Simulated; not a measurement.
# SBeO4, a composed functional: a self-consistent calculation at fixed positions

Program: an electronic-structure code (development build), plane waves with its own PAW datasets. The cell is a known structure type with other elements put in, at an estimated volume, with no exact symmetry. It was generated, and needn't be a real material.

## Input

Lengths are in Å, energies in eV and positions fractional. Keys for the starting density, mixing and convergence are left out.

```yaml
crystal:
  lattice:
    - [0.1159314, 4.6777053, -0.00310509]
    - [4.55163222, 0.1159314, 0.04056262]
    - [2.30261446, 2.39920439, -3.48411174]
  atoms:
    - { symbol: S, position: [0.026234, 0.998008, 0.963587] }
    - { symbol: Be, position: [0.730009, 0.238804, 0.534555] }
    - { symbol: O, position: [0.399876, 0.989083, 0.778361] }
    - { symbol: O, position: [0.969564, 0.115721, 0.268788] }
    - { symbol: O, position: [0.875393, 0.261218, 0.734415] }
    - { symbol: O, position: [0.729082, 0.602023, 0.297478] }
kpoints:
  mp_grid: { grid: [5, 5, 5], shift: [0.5, 0.5, 0.5] }
magnetization:
  spin_polarized: false
scf:
  occupations: { method: fermi_dirac }
  lower_state_search: "off"
hamiltonian:
  pseudopotentials: { kind: paw }
  xc: { exchange: r2scan, correlation: pbe }
basis:
  ecutwfc: 500
```

## Result

- Free energy: -3271.2454 eV per cell, -545.2076 eV per atom (its zero depends on the PAW datasets)
- Energy extrapolated to zero smearing: -3271.2454 eV per cell
- Valence electrons: 32
- k-points at the start of the run: 63
- Spin: not polarised

Electrons near each atom are the smooth valence density's integral over a sphere (radii in Å: S 1.32, Be 1.31, O 0.95). The spheres may overlap, only waves up to 11 Å⁻¹ are summed, and the values aren't ionic charges.

| Atom | Electrons |
|---|---|
| S 1 | 7.61 |
| Be 2 | 6.75 |
| O 3 | 6.00 |
| O 4 | 5.83 |
| O 5 | 5.88 |
| O 6 | 5.80 |

Long-wave Fourier components of the smooth valence density, as the integral over the cell of the density times exp(-iG·r), in electrons:

| h k l | d, Å | Re | Im |
|---|---|---|---|
| 1 0 1 | 3.891 | 6.68 | -7.90 |
| 1 0 0 | 3.884 | 6.80 | 6.93 |
| 0 1 0 | 3.845 | 7.49 | -5.78 |
| 0 1 1 | 3.783 | 8.80 | 6.13 |
| 0 0 1 | 3.502 | 0.38 | 0.71 |
| 1 1 1 | 3.344 | 1.32 | -0.86 |
| 1 -1 0 | 3.180 | 0.43 | 0.56 |
| 1 1 0 | 2.433 | 2.55 | -10.8 |
| 1 1 2 | 2.405 | 2.69 | 8.31 |
| 1 -1 1 | 2.371 | 0.12 | -10.8 |
| 1 -1 -1 | 2.338 | 0.17 | 9.87 |
| 2 0 1 | 2.337 | -4.38 | 1.41 |
| 0 2 1 | 2.273 | -5.65 | 0.32 |
| 0 1 -1 | 2.092 | -0.87 | -3.17 |

This state isn't known to be the ground state.
